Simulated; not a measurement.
# Ag2Se2K2, PBE: a self-consistent calculation at fixed positions

Program: an electronic-structure code (development build), plane waves with its own PAW datasets. The cell matches entry 1509424 of the Crystallography Open Database, at 1.041 times its volume per atom.

## Input

Lengths are in Å, energies in eV and positions fractional. Keys for the starting density, mixing and convergence are left out.

```yaml
crystal:
  lattice:
    - [4.581552, 0.0, 0.0]
    - [0.0, 4.581552, 0.0]
    - [0.0, 0.0, 7.693358]
  atoms:
    - { symbol: Ag, position: [0.0, 0.0, 0.0] }
    - { symbol: Ag, position: [0.5, 0.5, 0.0] }
    - { symbol: Se, position: [0.0, 0.5, 0.2158] }
    - { symbol: Se, position: [0.5, 0.0, 0.7842] }
    - { symbol: K, position: [0.0, 0.5, 0.6579] }
    - { symbol: K, position: [0.5, 0.0, 0.3421] }
kpoints:
  mp_grid: { grid: [4, 4, 3], shift: [0.5, 0.5, 0.5] }
magnetization:
  spin_polarized: false
scf:
  occupations: { method: fermi_dirac }
  lower_state_search: "off"
hamiltonian:
  pseudopotentials: { kind: paw }
  xc: pbe
basis:
  ecutwfc: 420
```

## Result

- Free energy: -29198.8550 eV per cell, -4866.4758 eV per atom (its zero depends on the PAW datasets)
- Energy extrapolated to zero smearing: -29198.8549 eV per cell
- Valence electrons: 88
- k-points at the start of the run: 6
- Spin: not polarised

Electrons near each atom are the smooth valence density's integral over a sphere (radii in Å: Ag 1.40, Se 1.40, K 1.40). The spheres may overlap, only waves up to 11 Å⁻¹ are summed, and the values aren't ionic charges.

| Atom | Electrons |
|---|---|
| Ag 1 | 17.94 |
| Ag 2 | 17.94 |
| Se 3 | 14.96 |
| Se 4 | 14.96 |
| K 5 | 7.84 |
| K 6 | 7.84 |

Long-wave Fourier components of the smooth valence density, as the integral over the cell of the density times exp(-iG·r), in electrons:

| h k l | d, Å | Re | Im |
|---|---|---|---|
| 0 0 1 | 7.693 | 33.2 | 0.00 |
| 0 1 1 | 3.936 | 0.00 | 14.5 |
| 0 1 -1 | 3.936 | 0.00 | -14.5 |
| 1 0 1 | 3.936 | 0.00 | -14.5 |
| 1 0 -1 | 3.936 | 0.00 | 14.5 |
| 0 0 2 | 3.847 | 1.42 | 0.00 |
| 1 1 0 | 3.240 | -7.03 | 0.00 |
| 1 -1 0 | 3.240 | -7.03 | 0.00 |
| 1 1 1 | 2.986 | 26.2 | 0.00 |
| 1 1 -1 | 2.986 | 26.2 | 0.00 |
| 1 -1 1 | 2.986 | 26.2 | 0.00 |
| 1 -1 -1 | 2.986 | 26.2 | 0.00 |
| 0 1 2 | 2.946 | 0.00 | 18.0 |
| 0 1 -2 | 2.946 | 0.00 | -18.0 |

This state isn't known to be the ground state.
